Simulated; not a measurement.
# Ca3SbO, HSE06 with spin-orbit coupling: a self-consistent calculation at fixed positions

Program: an electronic-structure code (development build), plane waves with its own PAW datasets. The cell is a known structure type with other elements put in, then strained and with its atoms displaced. It was generated, and needn't be a real material.

## Input

Lengths are in Å, energies in eV and positions fractional. Keys for the starting density, mixing and convergence are left out.

```yaml
crystal:
  lattice:
    - [4.956845, 0.120485, -0.156196]
    - [0.120485, 5.168512, -0.110775]
    - [-0.156196, -0.110775, 4.894138]
  atoms:
    - { symbol: Ca, position: [0.522177, 0.022669, 0.995893] }
    - { symbol: Ca, position: [0.020879, 0.496863, 0.996601] }
    - { symbol: Ca, position: [0.006388, 0.001315, 0.505592] }
    - { symbol: Sb, position: [0.472028, 0.522114, 0.493697] }
    - { symbol: O, position: [0.995378, 0.998085, 0.01236] }
kpoints:
  mp_grid: { grid: [2, 2, 2], shift: [0, 0, 0] }
magnetization:
  noncollinear: true
  spin_orbit: true
scf:
  occupations: { method: cold, width: 0.0209 }
hamiltonian:
  pseudopotentials: { kind: paw_fr }
  xc: hse06
basis:
  ecutwfc: 420
```

## Result

The hybrid ran on the mesh above. Its free energy and density were then corrected to a 4×4×4 mesh, by adding the change that a PBE run showed between the two meshes.

- Free energy: -12511.7370 eV per cell, -2502.3474 eV per atom (its zero depends on the PAW datasets)
- Valence electrons: 51
- k-points at the start of the run: 8
- Spin: spinor wavefunctions, with every site's spin moment under 0.01 μB

Electrons near each atom are the smooth valence density's integral over a sphere (radii in Å: Ca 1.40, Sb 1.40, O 0.95). The spheres may overlap, only waves up to 11 Å⁻¹ are summed, and the values aren't ionic charges.

| Atom | Electrons |
|---|---|
| Ca 1 | 8.44 |
| Ca 2 | 8.40 |
| Ca 3 | 8.44 |
| Sb 4 | 13.12 |
| O 5 | 5.64 |

Long-wave Fourier components of the smooth valence density, as its integral over the cell times exp(-iG·r), in electrons:

| h k l | d, Å | Re | Im |
|---|---|---|---|
| 0 1 0 | 5.161 | 1.01 | 0.47 |
| 1 0 0 | 4.946 | 1.14 | -2.23 |
| 0 0 1 | 4.884 | 0.93 | -0.29 |
| 1 1 0 | 3.655 | 9.23 | 2.82 |
| 0 1 -1 | 3.623 | 8.62 | -2.60 |
| 1 0 -1 | 3.588 | 8.73 | 2.05 |
| 1 -1 0 | 3.492 | 8.33 | 3.92 |
| 0 1 1 | 3.475 | 8.64 | -2.03 |
| 1 0 1 | 3.372 | 8.33 | 2.33 |
| 1 1 -1 | 3.038 | -21.0 | 3.13 |
| 1 -1 -1 | 2.861 | -19.7 | -0.84 |
| 1 1 1 | 2.826 | -19.6 | 1.47 |
| 1 -1 1 | 2.820 | -19.2 | -2.25 |
| 0 2 0 | 2.580 | 26.0 | -3.28 |

This state isn't known to be the ground state.
